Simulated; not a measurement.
# B2Br6, PBE: a self-consistent calculation at fixed positions

Program: an electronic-structure code (development build), plane waves with its own PAW datasets. The cell is a known structure type with other elements put in, then strained and with its atoms displaced. It was generated, and needn't be a real material.

## Input

Lengths are in Å, energies in eV and positions fractional. Keys for the starting density, mixing and convergence are left out.

```yaml
crystal:
  lattice:
    - [3.212956, 5.514762, -0.010321]
    - [-3.198332, 5.506319, 0.009982]
    - [-0.021071, -0.000203, 6.594243]
  atoms:
    - { symbol: B, position: [0.667381, 0.62572, 0.241503] }
    - { symbol: B, position: [0.318927, 0.309511, 0.717474] }
    - { symbol: Br, position: [0.313947, 0.985313, 0.25514] }
    - { symbol: Br, position: [0.019495, 0.3083, 0.745936] }
    - { symbol: Br, position: [0.670975, 0.336175, 0.269262] }
    - { symbol: Br, position: [0.653623, 0.08038, 0.761653] }
    - { symbol: Br, position: [0.945361, 0.695687, 0.268154] }
    - { symbol: Br, position: [0.294931, 0.655751, 0.750363] }
kpoints:
  mp_grid: { grid: [3, 3, 3], shift: [0.5, 0.5, 0.5] }
magnetization:
  spin_polarized: false
scf:
  occupations: { method: fermi_dirac }
  lower_state_search: "off"
hamiltonian:
  pseudopotentials: { kind: paw }
  xc: pbe
basis:
  ecutwfc: 420
```

## Result

- Free energy: -17013.1344 eV per cell, -2126.6418 eV per atom (its zero depends on the PAW datasets)
- Energy extrapolated to zero smearing: -17013.1344 eV per cell
- Valence electrons: 48
- k-points at the start of the run: 14
- Spin: not polarised

Electrons near each atom are the smooth valence density's integral over a sphere (radii in Å: B 1.15, Br 1.40). The spheres may overlap, only waves up to 11 Å⁻¹ are summed, and the values aren't ionic charges.

| Atom | Electrons |
|---|---|
| B 1 | 2.69 |
| B 2 | 2.79 |
| Br 3 | 5.98 |
| Br 4 | 6.15 |
| Br 5 | 6.21 |
| Br 6 | 6.17 |
| Br 7 | 6.07 |
| Br 8 | 6.05 |

Long-wave Fourier components of the smooth valence density, as its integral over the cell times exp(-iG·r), in electrons:

| h k l | d, Å | Re | Im |
|---|---|---|---|
| 0 0 1 | 6.594 | -1.61 | 0.04 |
| 1 0 0 | 5.548 | -0.89 | -0.09 |
| 0 1 0 | 5.535 | -1.78 | -2.53 |
| 1 1 0 | 5.511 | 0.21 | 0.48 |
| 1 0 -1 | 4.257 | -6.02 | -0.34 |
| 0 1 1 | 4.251 | 7.02 | -0.07 |
| 1 0 1 | 4.234 | 5.24 | 0.57 |
| 1 1 -1 | 4.229 | 6.04 | -0.85 |
| 1 1 1 | 4.228 | -5.90 | 0.67 |
| 0 1 -1 | 4.228 | -5.62 | 0.62 |
| 0 0 2 | 3.297 | -22.2 | 1.31 |
| 1 -1 0 | 3.206 | -6.20 | -2.24 |
| 2 1 0 | 3.191 | -8.16 | -0.64 |
| 1 2 0 | 3.184 | -5.12 | -0.14 |

This state isn't known to be the ground state.
